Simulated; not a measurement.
# Se8Ti2Zr2, a composed functional: a self-consistent calculation at fixed positions

Program: an electronic-structure code (development build), plane waves with its own PAW datasets. The cell is strained, with displaced atoms. It was generated, and needn't be a real material.

## Input

Lengths are in Å, energies in eV and positions fractional. Keys for the starting density, mixing and convergence are left out.

```yaml
crystal:
  lattice:
    - [5.83335, 3.631217, -0.052085]
    - [-5.806577, 3.586704, 0.116289]
    - [-0.085567, 0.054247, 6.478758]
  atoms:
    - { symbol: Se, position: [0.648792, 0.358803, 0.333145] }
    - { symbol: Se, position: [0.105861, 0.794648, 0.328658] }
    - { symbol: Se, position: [0.880472, 0.129945, 0.640534] }
    - { symbol: Se, position: [0.363826, 0.6312, 0.663067] }
    - { symbol: Ti, position: [0.942373, 0.931848, 0.034131] }
    - { symbol: Ti, position: [0.487262, 0.505804, 0.024977] }
    - { symbol: Se, position: [0.343528, 0.108525, 0.787021] }
    - { symbol: Se, position: [0.874217, 0.621336, 0.859993] }
    - { symbol: Se, position: [0.159239, 0.442801, 0.163476] }
    - { symbol: Se, position: [0.623988, 0.885609, 0.152822] }
    - { symbol: Zr, position: [0.236938, 0.235569, 0.488737] }
    - { symbol: Zr, position: [0.696439, 0.711801, 0.502888] }
kpoints:
  mp_grid: { grid: [3, 3, 3], shift: [0.0, 0.5, 0.5] }
magnetization:
  spin_polarized: false
scf:
  occupations: { method: fermi_dirac }
  lower_state_search: "off"
hamiltonian:
  pseudopotentials: { kind: paw }
  xc: { exchange: r2scan, correlation: pbe }
basis:
  ecutwfc: 500
```

## Result

- Free energy: -57232.0807 eV per cell, -4769.3401 eV per atom (its zero depends on the PAW datasets)
- Energy extrapolated to zero smearing: -57232.0640 eV per cell
- Valence electrons: 176
- k-points at the start of the run: 14
- Spin: not polarised

Electrons near each atom are the smooth valence density's integral over a sphere (radii in Å: Se 1.40, Ti 1.40, Zr 1.40). The spheres may overlap, only waves up to 11 Å⁻¹ are summed, and the values aren't ionic charges.

| Atom | Electrons |
|---|---|
| Se 1 | 15.16 |
| Se 2 | 15.07 |
| Se 3 | 15.21 |
| Se 4 | 15.30 |
| Ti 5 | 11.06 |
| Ti 6 | 10.90 |
| Se 7 | 15.20 |
| Se 8 | 15.21 |
| Se 9 | 15.19 |
| Se 10 | 15.36 |
| Zr 11 | 10.19 |
| Zr 12 | 10.11 |

Long-wave Fourier components of the smooth valence density, as its integral over the cell times exp(-iG·r), in electrons:

| h k l | d, Å | Re | Im |
|---|---|---|---|
| 0 0 1 | 6.476 | -1.84 | -5.01 |
| 1 0 0 | 6.155 | 0.47 | 0.20 |
| 0 1 0 | 6.112 | -9.20 | 12.4 |
| 1 -1 0 | 5.818 | 25.8 | 2.37 |
| 0 1 1 | 4.511 | 3.12 | 19.1 |
| 1 0 1 | 4.462 | 6.34 | 2.78 |
| 1 0 -1 | 4.461 | -3.74 | 5.07 |
| 1 -1 -1 | 4.389 | 2.82 | -6.89 |
| 0 1 -1 | 4.381 | -8.66 | 2.88 |
| 1 -1 1 | 4.269 | 5.73 | 5.74 |
| 1 1 0 | 3.608 | 1.66 | 11.3 |
| 2 -1 0 | 3.428 | -1.56 | -2.93 |
| 1 -2 0 | 3.405 | 4.22 | 0.08 |
| 0 0 2 | 3.238 | -14.3 | -11.5 |

This state isn't known to be the ground state.
